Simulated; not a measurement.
# In4Li2Ru2, a composed functional: a self-consistent calculation at fixed positions

Program: an electronic-structure code (development build), plane waves with its own PAW datasets. The cell is strained, with displaced atoms. It was generated, and needn't be a real material.

## Input

Lengths are in Å, energies in eV and positions fractional. Keys for the starting density, mixing and convergence are left out.

```yaml
crystal:
  lattice:
    - [-3.310594, 6.631565, 3.416426]
    - [3.197232, 0.030543, 3.241978]
    - [3.217102, 3.2637, 0.010673]
  atoms:
    - { symbol: In, position: [0.144174, 0.379713, 0.226691] }
    - { symbol: In, position: [0.61823, 0.877956, 0.267175] }
    - { symbol: In, position: [0.375592, 0.085158, 0.748877] }
    - { symbol: In, position: [0.877941, 0.6204, 0.73477] }
    - { symbol: Li, position: [0.973784, 0.977676, 0.019893] }
    - { symbol: Li, position: [0.510819, 0.521535, 0.972526] }
    - { symbol: Ru, position: [0.241053, 0.75184, 0.501365] }
    - { symbol: Ru, position: [0.743486, 0.247393, 0.537441] }
kpoints:
  mp_grid: { grid: [3, 5, 5], shift: [0.5, 0.0, 0.5] }
magnetization:
  spin_polarized: false
scf:
  occupations: { method: fermi_dirac }
  lower_state_search: "off"
hamiltonian:
  pseudopotentials: { kind: paw }
  xc: { exchange: { slater: 0.16, rpw86: 0.84 }, correlation: lyp }
basis:
  ecutwfc: 420
```

## Result

- Free energy: -34593.4133 eV per cell, -4324.1767 eV per atom (its zero depends on the PAW datasets)
- Energy extrapolated to zero smearing: -34593.3388 eV per cell
- Valence electrons: 90
- k-points at the start of the run: 38
- Spin: not polarised

Electrons near each atom are the smooth valence density's integral over a sphere (radii in Å: In 1.40, Li 1.40, Ru 1.40). The spheres may overlap, only waves up to 11 Å⁻¹ are summed, and the values aren't ionic charges.

| Atom | Electrons |
|---|---|
| In 1 | 11.63 |
| In 2 | 11.64 |
| In 3 | 11.63 |
| In 4 | 11.64 |
| Li 5 | 2.83 |
| Li 6 | 2.90 |
| Ru 7 | 15.18 |
| Ru 8 | 15.13 |

Long-wave Fourier components of the smooth valence density, as its integral over the cell times exp(-iG·r), in electrons:

| h k l | d, Å | Re | Im |
|---|---|---|---|
| 1 0 0 | 7.704 | -1.09 | -0.78 |
| 1 0 1 | 3.917 | -2.74 | -1.03 |
| 0 1 0 | 3.897 | 1.49 | 2.31 |
| 0 1 1 | 3.885 | -0.25 | -1.22 |
| 2 0 0 | 3.852 | -20.2 | -1.60 |
| 1 1 1 | 3.764 | -14.8 | 2.30 |
| 0 0 1 | 3.748 | -19.2 | 3.04 |
| 1 -1 0 | 3.718 | -21.2 | -0.64 |
| 2 0 1 | 3.281 | -7.86 | 0.45 |
| 1 1 0 | 3.279 | -7.51 | 0.21 |
| 1 -1 -1 | 3.235 | -7.33 | 7.37 |
| 2 1 1 | 3.034 | -2.66 | -0.60 |
| 1 0 -1 | 3.004 | 3.54 | -1.50 |
| 2 -1 0 | 2.981 | 2.16 | -0.60 |

This state isn't known to be the ground state.
